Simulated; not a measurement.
# Br2O6NaOs, a composed functional +U: a self-consistent calculation at fixed positions

Program: an electronic-structure code (development build), plane waves with its own PAW datasets. The cell is a known structure type with other elements put in, then strained and with its atoms displaced. It was generated, and needn't be a real material.

## Input

Lengths are in Å, energies in eV and positions fractional. Keys for the starting density, mixing and convergence are left out.

```yaml
crystal:
  lattice:
    - [-0.024128, 4.198188, 4.137006]
    - [4.123466, 0.014864, 4.098014]
    - [4.150063, 4.185793, -0.011733]
  atoms:
    - { symbol: Br, position: [0.288352, 0.209499, 0.258749] }
    - { symbol: Br, position: [0.725302, 0.767488, 0.767301] }
    - { symbol: O, position: [0.782921, 0.188528, 0.277646] }
    - { symbol: O, position: [0.211254, 0.79402, 0.186224] }
    - { symbol: O, position: [0.208216, 0.800668, 0.769977] }
    - { symbol: O, position: [0.764372, 0.269908, 0.779207] }
    - { symbol: O, position: [0.171909, 0.273784, 0.776701] }
    - { symbol: O, position: [0.746629, 0.778971, 0.26361] }
    - { symbol: Na, position: [0.47175, 0.533288, 0.539583] }
    - { symbol: Os, position: [0.96316, 0.968762, 0.985854] }
kpoints:
  mp_grid: { grid: [4, 4, 4], shift: [0.0, 0.0, 0.0] }
magnetization:
  spin_polarized: false
scf:
  occupations: { method: fermi_dirac }
  lower_state_search: "off"
hamiltonian:
  pseudopotentials: { kind: paw }
  xc:
    exchange: { pbe: { weight: 1.0, kappa: 0.903, mu: 0.2006 } }
    correlation: pbe
  hubbard:
    projectors: all-electron-ortho-atomic
    sites: [{ species: Os, l: d, u_eff: 1.18 }]
total_charge: 2
basis:
  ecutwfc: 420
```

## Result

- Free energy: -21783.4624 eV per cell, -2178.3462 eV per atom (its zero depends on the PAW datasets)
- Energy extrapolated to zero smearing: -21783.2832 eV per cell
- Valence electrons: 73
- k-points at the start of the run: 36
- Spin: not polarised

Electrons near each atom are the smooth valence density's integral over a sphere (radii in Å: Br 1.40, O 0.95, Na 1.40, Os 1.40). The spheres may overlap, only waves up to 11 Å⁻¹ are summed, and the values aren't ionic charges.

| Atom | Electrons |
|---|---|
| Br 1 | 5.42 |
| Br 2 | 5.40 |
| O 3 | 5.21 |
| O 4 | 5.37 |
| O 5 | 5.80 |
| O 6 | 5.54 |
| O 7 | 5.23 |
| O 8 | 5.62 |
| Na 9 | 8.52 |
| Os 10 | 16.57 |

Eigenvalues of the Hubbard occupation matrices (for one spin):

- Os 10 5d: 0.50 0.51 0.54 0.56 0.57

Long-wave Fourier components of the smooth valence density, as its integral over the cell times exp(-iG·r), in electrons:

| h k l | d, Å | Re | Im |
|---|---|---|---|
| 1 0 0 | 4.824 | 8.90 | 2.32 |
| 0 0 1 | 4.804 | 7.97 | 3.27 |
| 1 1 1 | 4.786 | 10.1 | 7.97 |
| 0 1 0 | 4.763 | 10.5 | 4.02 |
| 1 0 1 | 4.184 | 20.6 | 2.44 |
| 0 1 1 | 4.149 | 19.4 | -2.77 |
| 1 1 0 | 4.123 | 19.6 | 2.64 |
| 1 1 2 | 2.947 | 11.1 | 0.90 |
| 2 1 1 | 2.947 | 11.4 | 2.07 |
| 1 -1 0 | 2.945 | 11.9 | 3.39 |
| 1 0 -1 | 2.942 | 12.1 | -0.68 |
| 0 1 -1 | 2.927 | 11.7 | 6.12 |
| 1 2 1 | 2.907 | 9.27 | 2.94 |
| 2 0 1 | 2.525 | 3.47 | 2.58 |

This state isn't known to be the ground state.
